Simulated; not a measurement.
# Ba2H2Au2, a composed functional: a self-consistent calculation at fixed positions

Program: an electronic-structure code (development build), plane waves with its own PAW datasets. The cell is a known structure type with other elements put in, at an estimated volume. It was generated, and needn't be a real material.

## Input

Lengths are in Å, energies in eV and positions fractional. Keys for the starting density, mixing and convergence are left out.

```yaml
crystal:
  lattice:
    - [4.293854, 0.0, 0.0]
    - [0.0, 4.293854, 0.0]
    - [0.0, 0.0, 7.015503]
  atoms:
    - { symbol: Ba, position: [0.0, 0.5, 0.215] }
    - { symbol: Ba, position: [0.5, 0.0, 0.785] }
    - { symbol: H, position: [0.0, 0.0, 0.0] }
    - { symbol: H, position: [0.5, 0.5, 0.0] }
    - { symbol: Au, position: [0.0, 0.5, 0.65] }
    - { symbol: Au, position: [0.5, 0.0, 0.35] }
kpoints:
  mp_grid: { grid: [4, 4, 3], shift: [0.0, 0.0, 0.5] }
magnetization:
  spin_polarized: false
scf:
  occupations: { method: fermi_dirac, width: 0.021 }
  lower_state_search: "off"
hamiltonian:
  pseudopotentials: { kind: paw }
  xc: { exchange: { rpbe: 0.28, b88: 0.72 }, correlation: pbe }
basis:
  ecutwfc: 420
```

## Result

- Free energy: -38339.0974 eV per cell, -6389.8496 eV per atom (its zero depends on the PAW datasets)
- Energy extrapolated to zero smearing: -38339.0974 eV per cell
- Valence electrons: 60
- k-points at the start of the run: 12
- Spin: not polarised

Electrons near each atom are the smooth valence density's integral over a sphere (radii in Å: Ba 1.40, H 0.66, Au 1.40). The spheres may overlap, only waves up to 11 Å⁻¹ are summed, and the values aren't ionic charges.

| Atom | Electrons |
|---|---|
| Ba 1 | 7.43 |
| Ba 2 | 7.43 |
| H 3 | 0.64 |
| H 4 | 0.64 |
| Au 5 | 17.86 |
| Au 6 | 17.86 |

Long-wave Fourier components of the smooth valence density, as its integral over the cell times exp(-iG·r), in electrons:

| h k l | d, Å | Re | Im |
|---|---|---|---|
| 0 0 1 | 7.016 | -14.8 | 0.00 |
| 0 1 1 | 3.662 | 0.00 | -12.9 |
| 0 1 -1 | 3.662 | 0.00 | 12.9 |
| 1 0 1 | 3.662 | 0.00 | 12.9 |
| 1 0 -1 | 3.662 | 0.00 | -12.9 |
| 0 0 2 | 3.508 | -14.4 | 0.00 |
| 1 1 0 | 3.036 | -29.2 | 0.00 |
| 1 -1 0 | 3.036 | -29.2 | 0.00 |
| 1 1 1 | 2.787 | 13.2 | 0.00 |
| 1 1 -1 | 2.787 | 13.2 | 0.00 |
| 1 -1 1 | 2.787 | 13.2 | 0.00 |
| 1 -1 -1 | 2.787 | 13.2 | 0.00 |
| 0 1 2 | 2.716 | 0.00 | 22.7 |
| 0 1 -2 | 2.716 | 0.00 | -22.7 |

This state isn't known to be the ground state.
